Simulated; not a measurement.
# Ge2Al3Y3Ni, r2SCAN: a self-consistent calculation at fixed positions

Program: an electronic-structure code (development build), plane waves with its own PAW datasets. The cell is a crystal's, with a point defect. It was generated, and needn't be a real material.

## Input

Lengths are in Å, energies in eV and positions fractional. Keys for the starting density, mixing and convergence are left out.

```yaml
crystal:
  lattice:
    - [6.847006, 0.061919, -0.023477]
    - [0.061919, 6.920246, -0.053909]
    - [-0.014045, -0.03225, 4.18024]
  atoms:
    - { symbol: Ge, position: [0.227984, 0.996591, 0.499964] }
    - { symbol: Al, position: [0.770057, 0.766929, 0.509453] }
    - { symbol: Al, position: [0.98826, 0.225113, 0.502298] }
    - { symbol: "Y", position: [0.597737, 0.992304, 0.990838] }
    - { symbol: "Y", position: [0.399521, 0.400694, 0.008195] }
    - { symbol: "Y", position: [0.001466, 0.593701, 0.00422] }
    - { symbol: Al, position: [0.331613, 0.671555, 0.504366] }
    - { symbol: Ge, position: [0.668546, 0.325226, 0.519706] }
    - { symbol: Ni, position: [0.995813, 0.004277, 0.999574] }
kpoints:
  mp_grid: { grid: [3, 3, 4], shift: [0.5, 0.0, 0.0] }
magnetization:
  spin_polarized: false
scf:
  occupations: { method: methfessel_paxton, width: 0.0109 }
  lower_state_search: "off"
hamiltonian:
  pseudopotentials: { kind: paw }
  xc: r2scan
basis:
  ecutwfc: 500
```

## Result

- Free energy: -27651.0351 eV per cell, -3072.3372 eV per atom (its zero depends on the PAW datasets)
- Energy extrapolated to zero smearing: -27651.0350 eV per cell
- Valence electrons: 88
- k-points at the start of the run: 19
- Spin: not polarised

Electrons near each atom are the smooth valence density's integral over a sphere (radii in Å: Ge 1.40, Al 1.40, Y 1.40, Ni 1.38). The spheres may overlap, only waves up to 11 Å⁻¹ are summed, and the values aren't ionic charges.

| Atom | Electrons |
|---|---|
| Ge 1 | 13.14 |
| Al 2 | 2.05 |
| Al 3 | 2.33 |
| Y 4 | 8.92 |
| Y 5 | 9.01 |
| Y 6 | 8.93 |
| Al 7 | 2.17 |
| Ge 8 | 13.10 |
| Ni 9 | 17.55 |

Long-wave Fourier components of the smooth valence density, as its integral over the cell times exp(-iG·r), in electrons:

| h k l | d, Å | Re | Im |
|---|---|---|---|
| 0 1 0 | 6.919 | 17.5 | -9.41 |
| 1 0 0 | 6.846 | 8.08 | -0.79 |
| 1 1 0 | 4.911 | 19.7 | 3.79 |
| 1 -1 0 | 4.823 | 6.83 | -17.3 |
| 0 0 1 | 4.180 | 10.3 | 1.44 |
| 0 1 -1 | 3.602 | 4.07 | 8.01 |
| 1 0 -1 | 3.578 | 15.6 | 2.29 |
| 1 0 1 | 3.557 | 12.4 | 0.66 |
| 0 1 1 | 3.554 | 6.07 | 8.37 |
| 0 2 0 | 3.459 | 26.9 | 8.10 |
| 2 0 0 | 3.423 | 8.30 | -9.98 |
| 1 1 -1 | 3.208 | -5.31 | 20.6 |
| 1 -1 1 | 3.168 | 15.3 | 17.3 |
| 1 1 1 | 3.159 | -4.89 | 22.3 |

This state isn't known to be the ground state.
